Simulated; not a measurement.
# I2P2Rb2, r2SCAN: a self-consistent calculation at fixed positions

Program: an electronic-structure code (development build), plane waves with its own PAW datasets. The cell is a known structure type with other elements put in, at an estimated volume. It was generated, and needn't be a real material.

## Input

Lengths are in Å, energies in eV and positions fractional. Keys for the starting density, mixing and convergence are left out.

```yaml
crystal:
  lattice:
    - [4.733261, 0.0, 0.0]
    - [0.0, 4.733261, 0.0]
    - [0.0, 0.0, 8.826323]
  atoms:
    - { symbol: I, position: [0.0, 0.0, 0.0] }
    - { symbol: I, position: [0.5, 0.5, 0.0] }
    - { symbol: P, position: [0.0, 0.5, 0.1764] }
    - { symbol: P, position: [0.5, 0.0, 0.8236] }
    - { symbol: Rb, position: [0.0, 0.5, 0.6414] }
    - { symbol: Rb, position: [0.5, 0.0, 0.3586] }
kpoints:
  mp_grid: { grid: [4, 4, 2], shift: [0.0, 0.0, 0.5] }
magnetization:
  spin_polarized: false
scf:
  occupations: { method: cold, width: 0.0139 }
  lower_state_search: "off"
hamiltonian:
  pseudopotentials: { kind: paw }
  xc: r2scan
basis:
  ecutwfc: 500
```

## Result

- Free energy: -23126.3900 eV per cell, -3854.3983 eV per atom (its zero depends on the PAW datasets)
- Energy extrapolated to zero smearing: -23126.3894 eV per cell
- Valence electrons: 62
- k-points at the start of the run: 6
- Spin: not polarised

Electrons near each atom are the smooth valence density's integral over a sphere (radii in Å: I 1.40, P 1.39, Rb 1.40). The spheres may overlap, only waves up to 11 Å⁻¹ are summed, and the values aren't ionic charges.

| Atom | Electrons |
|---|---|
| I 1 | 15.09 |
| I 2 | 15.09 |
| P 3 | 4.20 |
| P 4 | 4.20 |
| Rb 5 | 7.46 |
| Rb 6 | 7.46 |

Long-wave Fourier components of the smooth valence density, as its integral over the cell times exp(-iG·r), in electrons:

| h k l | d, Å | Re | Im |
|---|---|---|---|
| 0 0 1 | 8.826 | 25.7 | 0.00 |
| 0 0 2 | 4.413 | 19.5 | 0.00 |
| 0 1 1 | 4.171 | 0.00 | -3.53 |
| 0 1 -1 | 4.171 | 0.00 | 3.53 |
| 1 0 1 | 4.171 | 0.00 | 3.53 |
| 1 0 -1 | 4.171 | 0.00 | -3.53 |
| 1 1 0 | 3.347 | 8.13 | 0.00 |
| 1 -1 0 | 3.347 | 8.13 | 0.00 |
| 0 1 2 | 3.228 | 0.00 | 12.0 |
| 0 1 -2 | 3.228 | 0.00 | -12.0 |
| 1 0 2 | 3.228 | 0.00 | -12.0 |
| 1 0 -2 | 3.228 | 0.00 | 12.0 |
| 1 1 1 | 3.130 | 24.8 | 0.00 |
| 1 1 -1 | 3.130 | 24.8 | 0.00 |

This state isn't known to be the ground state.
